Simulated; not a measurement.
# TlSc3B, PBE: a self-consistent calculation at fixed positions

Program: an electronic-structure code (development build), plane waves with its own PAW datasets. The cell is strained, with displaced atoms. It was generated, and needn't be a real material.

## Input

Lengths are in Å, energies in eV and positions fractional. Keys for the starting density, mixing and convergence are left out.

```yaml
crystal:
  lattice:
    - [4.55138, 0.043774, 0.046513]
    - [0.043774, 4.49649, -0.081229]
    - [0.046513, -0.081229, 4.715411]
  atoms:
    - { symbol: Tl, position: [0.009245, 0.977127, 0.016751] }
    - { symbol: Sc, position: [0.974009, 0.566392, 0.503784] }
    - { symbol: Sc, position: [0.493235, 0.051025, 0.5487] }
    - { symbol: Sc, position: [0.507672, 0.498425, 0.046954] }
    - { symbol: B, position: [0.520729, 0.525458, 0.472833] }
kpoints:
  mp_grid: { grid: [4, 4, 4], shift: [0.5, 0.5, 0.0] }
magnetization:
  spin_polarized: false
scf:
  occupations: { method: fermi_dirac }
  lower_state_search: "off"
hamiltonian:
  pseudopotentials: { kind: paw }
  xc: pbe
basis:
  ecutwfc: 420
```

## Result

- Free energy: -18008.2673 eV per cell, -3601.6535 eV per atom (its zero depends on the PAW datasets)
- Energy extrapolated to zero smearing: -18008.2065 eV per cell
- Valence electrons: 49
- k-points at the start of the run: 32
- Spin: not polarised

Electrons near each atom are the smooth valence density's integral over a sphere (radii in Å: Tl 1.40, Sc 1.40, B 1.15). The spheres may overlap, only waves up to 11 Å⁻¹ are summed, and the values aren't ionic charges.

| Atom | Electrons |
|---|---|
| Tl 1 | 11.45 |
| Sc 2 | 9.75 |
| Sc 3 | 9.69 |
| Sc 4 | 9.76 |
| B 5 | 3.14 |

Long-wave Fourier components of the smooth valence density, as its integral over the cell times exp(-iG·r), in electrons:

| h k l | d, Å | Re | Im |
|---|---|---|---|
| 0 0 1 | 4.712 | -0.99 | -1.22 |
| 1 0 0 | 4.550 | -1.09 | 1.19 |
| 0 1 0 | 4.494 | -0.80 | 2.42 |
| 0 1 -1 | 3.312 | 2.12 | -3.26 |
| 1 0 1 | 3.308 | 2.75 | -1.59 |
| 1 0 -1 | 3.240 | 2.38 | -0.85 |
| 1 1 0 | 3.229 | 2.90 | 3.37 |
| 0 1 1 | 3.196 | 3.39 | 3.30 |
| 1 -1 0 | 3.166 | 3.81 | -7.78 |
| 1 1 -1 | 2.678 | 21.5 | 2.02 |
| 1 -1 1 | 2.677 | 20.4 | -0.69 |
| 1 1 1 | 2.651 | 20.2 | -6.49 |
| 1 -1 -1 | 2.581 | 18.7 | 7.51 |
| 0 0 2 | 2.356 | 18.9 | -6.44 |

This state isn't known to be the ground state.
